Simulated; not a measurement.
# SnCo2Nb, LDA: a self-consistent calculation at fixed positions

Program: an electronic-structure code (development build), plane waves with its own PAW datasets. The cell is a known structure type with other elements put in, at an estimated volume, with no exact symmetry. It was generated, and needn't be a real material.

## Input

Lengths are in Å, energies in eV and positions fractional. Keys for the starting density, mixing and convergence are left out.

```yaml
crystal:
  lattice:
    - [-0.012356, 3.149545, 2.985649]
    - [3.144601, -0.046959, 3.020252]
    - [3.119289, 3.158835, -0.021646]
  atoms:
    - { symbol: Sn, position: [0.536205, 0.467108, 0.513616] }
    - { symbol: Co, position: [0.182016, 0.239711, 0.291721], spin: 2.63, spin_axis: [0.0, 0.0, 1.0] }
    - { symbol: Co, position: [0.764593, 0.774918, 0.732923], spin: 2.63, spin_axis: [0.35882, 0.0, 0.93341] }
    - { symbol: Nb, position: [0.001077, 0.949344, 0.009406] }
kpoints:
  mp_grid: { grid: [5, 5, 5], shift: [0.5, 0.0, 0.5] }
magnetization:
  noncollinear: true
  spin_orbit: false
scf:
  occupations: { method: fermi_dirac }
hamiltonian:
  pseudopotentials: { kind: paw }
  xc: lda
basis:
  ecutwfc: 420
```

## Result

The moments were held by a constraint that the input above leaves out: spin_locking {"lock_directions": true}.

- Free energy: -20447.6631 eV per cell, -5111.9158 eV per atom (its zero depends on the PAW datasets)
- Energy extrapolated to zero smearing: -20447.5899 eV per cell
- Valence electrons: 61
- k-points at the start of the run: 63
- Spin: spinor wavefunctions
- Total spin moment of the cell: about (0.0, 0.0, 0.0) μB

Electrons near each atom are the smooth valence density's integral over a sphere (radii in Å: Sn 1.40, Co 1.39, Nb 1.40). The spheres may overlap, only waves up to 11 Å⁻¹ are summed, and the values aren't ionic charges. The spin moments are the program's own, under a smooth weight round each atom that overlaps its neighbours', so an atom can show some of a neighbour's spin and they needn't add up to the total.

| Atom | Electrons | Spin moment (x, y, z), μB |
|---|---|---|
| Sn 1 | 12.59 | 0.00, 0.00, 0.00 |
| Co 2 | 17.01 | 0.00, 0.00, 0.02 |
| Co 3 | 16.96 | 0.00, 0.00, 0.01 |
| Nb 4 | 11.42 | 0.00, 0.00, 0.00 |

Long-wave Fourier components of the smooth valence density, as its integral over the cell times exp(-iG·r), in electrons:

| h k l | d, Å | Re | Im |
|---|---|---|---|
| 0 1 0 | 3.629 | 1.54 | 0.49 |
| 0 0 1 | 3.591 | -6.36 | 0.71 |
| 1 0 0 | 3.575 | 5.91 | 3.23 |
| 1 1 1 | 3.558 | -6.60 | 2.79 |
| 1 0 1 | 3.177 | -10.5 | -5.51 |
| 0 1 1 | 3.138 | -10.3 | 6.11 |
| 1 1 0 | 3.013 | -8.84 | -0.95 |
| 1 -1 0 | 2.246 | 30.1 | 0.47 |
| 1 1 2 | 2.219 | 30.9 | -0.98 |
| 0 1 -1 | 2.207 | 29.6 | 3.92 |
| 1 2 1 | 2.178 | 29.0 | 2.83 |
| 1 0 -1 | 2.169 | 27.9 | 3.91 |
| 2 1 1 | 2.167 | 27.6 | 3.04 |
| 1 -1 1 | 1.921 | -1.73 | 1.07 |
